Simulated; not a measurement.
# CaO, PBEsol: a self-consistent calculation at fixed positions

Program: an electronic-structure code (development build), plane waves with its own PAW datasets. The cell matches entry 9006713 of the Crystallography Open Database, at 0.994 times its volume per atom.

## Input

Lengths are in Å, energies in eV and positions fractional. Keys for the starting density, mixing and convergence are left out.

```yaml
crystal:
  lattice:
    - [0.0, 2.40473094, 2.40473094]
    - [2.40473094, 0.0, 2.40473094]
    - [2.40473094, 2.40473094, 0.0]
  atoms:
    - { symbol: Ca, position: [0.0, 0.0, 0.0] }
    - { symbol: O, position: [0.5, 0.5, 0.5] }
kpoints:
  mp_grid: { grid: [6, 6, 6], shift: [0.0, 0.0, 0.0] }
magnetization:
  spin_polarized: false
scf:
  occupations: { method: fermi_dirac }
  lower_state_search: "off"
hamiltonian:
  pseudopotentials: { kind: paw }
  xc: pbesol
basis:
  ecutwfc: 420
```

## Result

- Free energy: -2358.0980 eV per cell, -1179.0490 eV per atom (its zero depends on the PAW datasets)
- Energy extrapolated to zero smearing: -2358.0980 eV per cell
- Valence electrons: 16
- k-points at the start of the run: 16
- Spin: not polarised

Electrons near each atom are the smooth valence density's integral over a sphere (radii in Å: Ca 1.40, O 0.95). The spheres may overlap, only waves up to 11 Å⁻¹ are summed, and the values aren't ionic charges.

| Atom | Electrons |
|---|---|
| Ca 1 | 8.67 |
| O 2 | 5.64 |

Long-wave Fourier components of the smooth valence density, as its integral over the cell times exp(-iG·r), in electrons:

| h k l | d, Å | Re | Im |
|---|---|---|---|
| 0 0 1 | 2.777 | 0.97 | 0.00 |
| 0 1 0 | 2.777 | 0.97 | 0.00 |
| 1 0 0 | 2.777 | 0.97 | 0.00 |
| 1 1 1 | 2.777 | 0.97 | 0.00 |
| 0 1 1 | 2.405 | 8.39 | 0.00 |
| 1 0 1 | 2.405 | 8.39 | 0.00 |
| 1 1 0 | 2.405 | 8.39 | 0.00 |
| 0 1 -1 | 1.700 | 4.92 | 0.00 |
| 1 0 -1 | 1.700 | 4.92 | 0.00 |
| 1 1 2 | 1.700 | 4.92 | 0.00 |
| 1 2 1 | 1.700 | 4.92 | 0.00 |
| 1 -1 0 | 1.700 | 4.92 | 0.00 |
| 2 1 1 | 1.700 | 4.92 | 0.00 |
| 0 1 2 | 1.450 | 0.22 | 0.00 |

This state isn't known to be the ground state.
